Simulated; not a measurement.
# Cl4Ga2Al2Rb2O4, r2SCAN: a self-consistent calculation at fixed positions

Program: an electronic-structure code (development build), plane waves with its own PAW datasets. The cell is a stack of two films. It was generated, and needn't be a real material.

## Input

Lengths are in Å, energies in eV and positions fractional. Keys for the starting density, mixing and convergence are left out.

```yaml
crystal:
  lattice:
    - [5.71894, 0.005482, 0.01583]
    - [2.864218, 5.003937, 0.013108]
    - [0.02832, 0.010726, 10.100068]
  atoms:
    - { symbol: Cl, position: [0.691505, 0.819503, 0.080721] }
    - { symbol: Cl, position: [0.190476, 0.797244, 0.09075] }
    - { symbol: Cl, position: [0.85864, 0.969954, 0.321009] }
    - { symbol: Cl, position: [0.700348, 0.287701, 0.091428] }
    - { symbol: Ga, position: [0.198959, 0.316173, 0.264982] }
    - { symbol: Ga, position: [0.511262, 0.644135, 0.383103] }
    - { symbol: Al, position: [0.783644, 0.530079, 0.682071] }
    - { symbol: Al, position: [0.452948, 0.180332, 0.575074] }
    - { symbol: Rb, position: [0.113164, 0.873244, 0.795999] }
    - { symbol: Rb, position: [0.443614, 0.182322, 0.909956] }
    - { symbol: O, position: [0.61519, 0.365362, 0.629749] }
    - { symbol: O, position: [0.123306, 0.34415, 0.634642] }
    - { symbol: O, position: [0.77946, 0.523325, 0.853826] }
    - { symbol: O, position: [0.60595, 0.864787, 0.62309] }
kpoints:
  mp_grid: { grid: [4, 4, 2], shift: [0.0, 0.0, 0.5] }
magnetization:
  spin_polarized: false
scf:
  occupations: { method: fermi_dirac }
  lower_state_search: "off"
hamiltonian:
  pseudopotentials: { kind: paw }
  xc: r2scan
basis:
  ecutwfc: 500
```

## Result

- Free energy: -21832.3624 eV per cell, -1559.4545 eV per atom (its zero depends on the PAW datasets)
- Energy extrapolated to zero smearing: -21832.2620 eV per cell
- Valence electrons: 102
- k-points at the start of the run: 16
- Spin: not polarised

Electrons near each atom are the smooth valence density's integral over a sphere (radii in Å: Cl 1.28, Ga 1.40, Al 1.40, Rb 1.40, O 0.95). The spheres may overlap, only waves up to 11 Å⁻¹ are summed, and the values aren't ionic charges.

| Atom | Electrons |
|---|---|
| Cl 1 | 6.14 |
| Cl 2 | 6.12 |
| Cl 3 | 6.15 |
| Cl 4 | 6.14 |
| Ga 5 | 11.37 |
| Ga 6 | 11.40 |
| Al 7 | 4.52 |
| Al 8 | 3.89 |
| Rb 9 | 7.47 |
| Rb 10 | 7.63 |
| O 11 | 5.79 |
| O 12 | 5.82 |
| O 13 | 5.60 |
| O 14 | 5.86 |

Long-wave Fourier components of the smooth valence density, as its integral over the cell times exp(-iG·r), in electrons:

| h k l | d, Å | Re | Im |
|---|---|---|---|
| 0 0 1 | 10.100 | 1.12 | -3.55 |
| 0 0 2 | 5.050 | -10.8 | -1.67 |
| 0 1 0 | 5.001 | -5.44 | -1.54 |
| 1 1 0 | 4.969 | -3.49 | -3.90 |
| 1 0 0 | 4.961 | -11.4 | 3.33 |
| 0 1 1 | 4.486 | 8.24 | -0.32 |
| 0 1 -1 | 4.478 | 6.01 | -1.44 |
| 1 1 1 | 4.469 | 4.12 | 5.25 |
| 1 0 1 | 4.459 | 0.10 | 1.04 |
| 1 1 -1 | 4.448 | -1.61 | 8.07 |
| 1 0 -1 | 4.446 | 11.7 | 0.35 |
| 0 1 2 | 3.557 | -4.25 | 3.24 |
| 1 1 2 | 3.552 | 10.4 | 4.07 |
| 0 1 -2 | 3.550 | 8.69 | 9.39 |

This state isn't known to be the ground state.
